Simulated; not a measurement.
# Se8Sr4Ge2, a composed functional: a self-consistent calculation at fixed positions

Program: an electronic-structure code (development build), plane waves with its own PAW datasets. The cell matches entry 1536638 of the Crystallography Open Database, at 0.979 times its volume per atom.

## Input

Lengths are in Å, energies in eV and positions fractional. Keys for the starting density, mixing and convergence are left out.

```yaml
crystal:
  lattice:
    - [-10.209911, 0.0, 0.0]
    - [0.0, -5.233522, 3.678804]
    - [0.0, 5.233522, 3.678804]
  atoms:
    - { symbol: Se, position: [0.4381, 0.1397, 0.5761] }
    - { symbol: Se, position: [0.5619, 0.5761, 0.1397] }
    - { symbol: Se, position: [0.0619, 0.1397, 0.5761] }
    - { symbol: Se, position: [0.9381, 0.5761, 0.1397] }
    - { symbol: Sr, position: [0.75, 0.3625, 0.7417] }
    - { symbol: Sr, position: [0.25, 0.7417, 0.3625] }
    - { symbol: Se, position: [0.75, 0.8363, 0.6957] }
    - { symbol: Se, position: [0.25, 0.6957, 0.8363] }
    - { symbol: Ge, position: [0.75, 0.7632, 0.3122] }
    - { symbol: Ge, position: [0.25, 0.3122, 0.7632] }
    - { symbol: Se, position: [0.75, 0.1121, 0.2645] }
    - { symbol: Se, position: [0.25, 0.2645, 0.1121] }
    - { symbol: Sr, position: [0.0, 0.0, 0.0] }
    - { symbol: Sr, position: [0.5, 0.0, 0.0] }
kpoints:
  mp_grid: { grid: [2, 3, 3], shift: [0.5, 0.5, 0.5] }
magnetization:
  spin_polarized: false
scf:
  occupations: { method: fermi_dirac }
  lower_state_search: "off"
hamiltonian:
  pseudopotentials: { kind: paw }
  xc: { exchange: { b88: 0.47, pbe: 0.53 }, correlation: lyp }
basis:
  ecutwfc: 420
```

## Result

- Free energy: -66610.2547 eV per cell, -4757.8753 eV per atom (its zero depends on the PAW datasets)
- Energy extrapolated to zero smearing: -66610.2547 eV per cell
- Valence electrons: 196
- k-points at the start of the run: 4
- Spin: not polarised

Electrons near each atom are the smooth valence density's integral over a sphere (radii in Å: Se 1.40, Sr 1.40, Ge 1.40). The spheres may overlap, only waves up to 11 Å⁻¹ are summed, and the values aren't ionic charges.

| Atom | Electrons |
|---|---|
| Se 1 | 15.10 |
| Se 2 | 15.10 |
| Se 3 | 15.10 |
| Se 4 | 15.10 |
| Sr 5 | 8.04 |
| Sr 6 | 8.04 |
| Se 7 | 15.15 |
| Se 8 | 15.15 |
| Ge 9 | 13.24 |
| Ge 10 | 13.24 |
| Se 11 | 15.21 |
| Se 12 | 15.21 |
| Sr 13 | 8.05 |
| Sr 14 | 8.05 |

Long-wave Fourier components of the smooth valence density, as its integral over the cell times exp(-iG·r), in electrons:

| h k l | d, Å | Re | Im |
|---|---|---|---|
| 0 0 1 | 6.019 | 11.6 | -3.95 |
| 0 1 0 | 6.019 | 11.6 | -3.95 |
| 0 1 -1 | 5.234 | -36.5 | 0.00 |
| 1 0 1 | 5.185 | 26.9 | -8.82 |
| 1 0 -1 | 5.185 | -26.9 | -8.82 |
| 1 1 0 | 5.185 | -26.9 | 8.82 |
| 1 -1 0 | 5.185 | 26.9 | 8.82 |
| 2 0 0 | 5.105 | -39.7 | 0.00 |
| 1 1 -1 | 4.657 | 4.35 | 0.00 |
| 1 -1 1 | 4.657 | -4.35 | 0.00 |
| 2 0 1 | 3.893 | 4.08 | -9.71 |
| 2 0 -1 | 3.893 | 4.08 | 9.71 |
| 2 1 0 | 3.893 | 4.08 | -9.71 |
| 2 -1 0 | 3.893 | 4.08 | 9.71 |

This state isn't known to be the ground state.
